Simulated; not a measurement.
# C6N8, r2SCAN: a self-consistent calculation at fixed positions

Program: an electronic-structure code (development build), plane waves with its own PAW datasets. The cell is strained, with displaced atoms. It was generated, and needn't be a real material.

## Input

Lengths are in Å, energies in eV and positions fractional. Keys for the starting density, mixing and convergence are left out.

```yaml
crystal:
  lattice:
    - [0.013164, 3.420657, 3.430597]
    - [3.441543, 0.038051, 3.40571]
    - [3.481927, 3.436154, -0.002333]
  atoms:
    - { symbol: C, position: [0.617642, 0.636372, 0.623442] }
    - { symbol: C, position: [0.122787, 0.624552, 0.633974] }
    - { symbol: C, position: [0.622304, 0.627353, 0.134104] }
    - { symbol: C, position: [0.615662, 0.127058, 0.622486] }
    - { symbol: "N", position: [0.374487, 0.386, 0.380763] }
    - { symbol: "N", position: [0.395034, 0.864473, 0.874814] }
    - { symbol: "N", position: [0.37923, 0.379785, 0.852667] }
    - { symbol: "N", position: [0.876444, 0.391993, 0.875469] }
    - { symbol: "N", position: [0.855954, 0.385895, 0.377218] }
    - { symbol: "N", position: [0.866911, 0.872223, 0.86558] }
    - { symbol: "N", position: [0.378611, 0.851539, 0.379377] }
    - { symbol: "N", position: [0.874295, 0.872119, 0.389559] }
    - { symbol: C, position: [0.999503, 0.005286, 0.999039] }
    - { symbol: C, position: [0.24829, 0.243893, 0.255482] }
kpoints:
  mp_grid: { grid: [5, 5, 5], shift: [0.0, 0.0, 0.0] }
magnetization:
  spin_polarized: false
scf:
  occupations: { method: tetrahedron }
  lower_state_search: "off"
hamiltonian:
  pseudopotentials: { kind: paw }
  xc: r2scan
basis:
  ecutwfc: 500
```

## Result

- Free energy: -4563.0863 eV per cell, -325.9347 eV per atom (its zero depends on the PAW datasets)
- Valence electrons: 64
- k-points at the start of the run: 63
- Spin: not polarised

Electrons near each atom are the smooth valence density's integral over a sphere (radii in Å: C 1.06, N 1.02). The spheres may overlap, only waves up to 11 Å⁻¹ are summed, and the values aren't ionic charges.

| Atom | Electrons |
|---|---|
| C 1 | 4.17 |
| C 2 | 4.35 |
| C 3 | 4.33 |
| C 4 | 4.27 |
| N 5 | 5.28 |
| N 6 | 5.30 |
| N 7 | 5.27 |
| N 8 | 5.30 |
| N 9 | 5.28 |
| N 10 | 5.26 |
| N 11 | 5.36 |
| N 12 | 5.27 |
| C 13 | 4.37 |
| C 14 | 4.31 |

Long-wave Fourier components of the smooth valence density, as its integral over the cell times exp(-iG·r), in electrons:

| h k l | d, Å | Re | Im |
|---|---|---|---|
| 0 0 1 | 3.980 | -2.40 | 2.20 |
| 1 1 1 | 3.977 | -3.18 | -3.18 |
| 1 0 0 | 3.957 | -2.28 | 2.00 |
| 0 1 0 | 3.918 | -2.45 | 2.65 |
| 0 1 1 | 3.455 | 0.23 | -0.04 |
| 1 1 0 | 3.419 | -0.07 | -0.14 |
| 1 0 1 | 3.409 | 0.47 | 0.13 |
| 1 1 2 | 2.446 | 3.23 | -0.44 |
| 1 0 -1 | 2.440 | 3.16 | 0.23 |
| 2 1 1 | 2.422 | 3.11 | -0.18 |
| 1 2 1 | 2.421 | 3.21 | -0.16 |
| 1 -1 0 | 2.408 | 3.11 | 0.57 |
| 0 1 -1 | 2.406 | 3.07 | -0.20 |
| 0 1 2 | 2.091 | 2.89 | 2.39 |

This state isn't known to be the ground state.
